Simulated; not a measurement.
# Cr2Cl2Br2, HSE06: a self-consistent calculation at fixed positions

Program: an electronic-structure code (development build), plane waves with its own PAW datasets. The cell is a known structure type with other elements put in, at an estimated volume. It was generated, and needn't be a real material.

## Input

Lengths are in Å, energies in eV and positions fractional. Keys for the starting density, mixing and convergence are left out.

```yaml
crystal:
  lattice:
    - [4.336947, 0.0, 0.0]
    - [0.0, 3.62853, 0.0]
    - [0.0, 0.0, 9.385679]
  atoms:
    - { symbol: Cr, position: [0.25, 0.25, 0.102], spin: 3.0 }
    - { symbol: Cr, position: [0.75, 0.75, 0.898], spin: 3.0 }
    - { symbol: Cl, position: [0.25, 0.75, 0.965] }
    - { symbol: Cl, position: [0.75, 0.25, 0.035] }
    - { symbol: Br, position: [0.25, 0.75, 0.32] }
    - { symbol: Br, position: [0.75, 0.25, 0.68] }
kpoints:
  mp_grid: { grid: [4, 5, 2], shift: [0, 0, 0] }
magnetization:
  spin_polarized: true
scf:
  occupations: { method: fermi_dirac }
hamiltonian:
  pseudopotentials: { kind: paw }
  xc: hse06
basis:
  ecutwfc: 420
```

## Result

- Free energy: -14486.6252 eV per cell, -2414.4375 eV per atom (its zero depends on the PAW datasets)
- Energy extrapolated to zero smearing: -14486.6250 eV per cell
- Valence electrons: 56
- k-points at the start of the run: 18
- Spin: collinear
- Total spin moment of the cell: about 8.0 μB

Electrons near each atom are the smooth valence density's integral over a sphere (radii in Å: Cr 1.40, Cl 1.28, Br 1.40). The spheres may overlap, only waves up to 11 Å⁻¹ are summed, and the values aren't ionic charges. The spin moments are the program's own, from other spheres that don't overlap.

| Atom | Electrons | Spin moment, μB |
|---|---|---|
| Cr 1 | 13.61 | 3.26 |
| Cr 2 | 13.61 | 3.26 |
| Cl 3 | 6.68 | 0.09 |
| Cl 4 | 6.68 | 0.09 |
| Br 5 | 6.05 | -0.01 |
| Br 6 | 6.05 | -0.01 |

Long-wave Fourier components of the smooth valence density, as its integral over the cell times exp(-iG·r), in electrons:

| h k l | d, Å | Re | Im |
|---|---|---|---|
| 0 0 1 | 9.386 | 28.3 | 0.00 |
| 0 0 2 | 4.693 | 9.66 | 0.00 |
| 1 0 1 | 3.937 | -18.5 | 0.00 |
| 1 0 -1 | 3.937 | 18.5 | 0.00 |
| 0 1 1 | 3.384 | -7.37 | 0.00 |
| 0 1 -1 | 3.384 | 7.33 | 0.00 |
| 1 0 2 | 3.185 | -10.7 | 0.00 |
| 1 0 -2 | 3.185 | 10.7 | 0.00 |
| 0 0 3 | 3.129 | 5.36 | 0.00 |
| 0 1 2 | 2.870 | -24.2 | 0.00 |
| 0 1 -2 | 2.870 | 24.3 | 0.00 |
| 1 1 0 | 2.783 | -6.72 | 0.00 |
| 1 -1 0 | 2.783 | 6.72 | 0.00 |
| 1 1 1 | 2.668 | -9.99 | 0.00 |

This state isn't known to be the ground state.
